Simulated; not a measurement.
# Sr2Cr2O6, r2SCAN +U: a self-consistent calculation at fixed positions

Program: an electronic-structure code (development build), plane waves with its own PAW datasets. The cell is a known structure type with other elements put in, at an estimated volume. It was generated, and needn't be a real material.

## Input

Lengths are in Å, energies in eV and positions fractional. Keys for the starting density, mixing and convergence are left out.

```yaml
crystal:
  lattice:
    - [3.84417605, 3.84417605, 0.0]
    - [0.0, 3.84417605, 3.84417605]
    - [3.84417605, 0.0, 3.84417605]
  atoms:
    - { symbol: Sr, position: [0.0, 0.0, 0.0] }
    - { symbol: Sr, position: [0.5, 0.5, 0.5] }
    - { symbol: Cr, position: [0.25, 0.25, 0.25], spin: 3.0 }
    - { symbol: Cr, position: [0.75, 0.75, 0.75], spin: -3.0 }
    - { symbol: O, position: [0.0, 0.5, 0.0] }
    - { symbol: O, position: [0.5, 0.0, 0.5] }
    - { symbol: O, position: [0.0, 0.0, 0.5] }
    - { symbol: O, position: [0.5, 0.5, 0.0] }
    - { symbol: O, position: [0.0, 0.5, 0.5] }
    - { symbol: O, position: [0.5, 0.0, 0.0] }
kpoints:
  mp_grid: { grid: [4, 4, 4], shift: [0.0, 0.0, 0.0] }
magnetization:
  spin_polarized: true
scf:
  occupations: { method: fermi_dirac, width: 0.0306 }
hamiltonian:
  pseudopotentials: { kind: paw }
  xc: r2scan
  hubbard:
    projectors: all-electron-ortho-atomic
    sites: [{ species: Cr, l: d, u: 2.63, j: 0.71 }]
basis:
  ecutwfc: 500
```

## Result

- Free energy: -17295.2504 eV per cell, -1729.5250 eV per atom (its zero depends on the PAW datasets)
- Energy extrapolated to zero smearing: -17295.2498 eV per cell
- Valence electrons: 84
- k-points at the start of the run: 36 (the crystal's symmetry wasn't imposed)
- Spin: collinear
- Total spin moment of the cell: about 0.0 μB

Electrons near each atom are the smooth valence density's integral over a sphere (radii in Å: Sr 1.40, Cr 1.40, O 0.95). The spheres may overlap, only waves up to 11 Å⁻¹ are summed, and the values aren't ionic charges. The spin moments are the program's own, from other spheres that don't overlap.

| Atom | Electrons | Spin moment, μB |
|---|---|---|
| Sr 1 | 8.06 | 0.00 |
| Sr 2 | 8.06 | 0.00 |
| Cr 3 | 14.48 | 1.66 |
| Cr 4 | 14.48 | -1.66 |
| O 5 | 5.76 | 0.00 |
| O 6 | 5.76 | 0.00 |
| O 7 | 5.76 | 0.00 |
| O 8 | 5.76 | 0.00 |
| O 9 | 5.76 | 0.00 |
| O 10 | 5.76 | 0.00 |

Long-wave Fourier components of the smooth valence density, as its integral over the cell times exp(-iG·r), in electrons:

| h k l | d, Å | Re | Im |
|---|---|---|---|
| 0 1 1 | 3.844 | -19.2 | 0.00 |
| 1 0 1 | 3.844 | -19.2 | 0.00 |
| 1 1 0 | 3.844 | -19.2 | 0.00 |
| 1 2 1 | 2.718 | 16.8 | 0.00 |
| 2 1 1 | 2.718 | 16.8 | 0.00 |
| 0 1 -1 | 2.718 | 16.8 | 0.00 |
| 1 0 -1 | 2.718 | 16.8 | 0.00 |
| 1 1 2 | 2.718 | 16.7 | 0.00 |
| 1 -1 0 | 2.718 | 16.9 | 0.00 |
| 0 2 1 | 2.318 | 0.00 | 0.03 |
| 1 2 0 | 2.318 | 0.00 | 0.05 |
| 1 -1 1 | 2.318 | 0.00 | -0.03 |
| 1 -1 -1 | 2.318 | 0.00 | -0.03 |
| 2 0 1 | 2.318 | 0.00 | -0.03 |

This state isn't known to be the ground state.
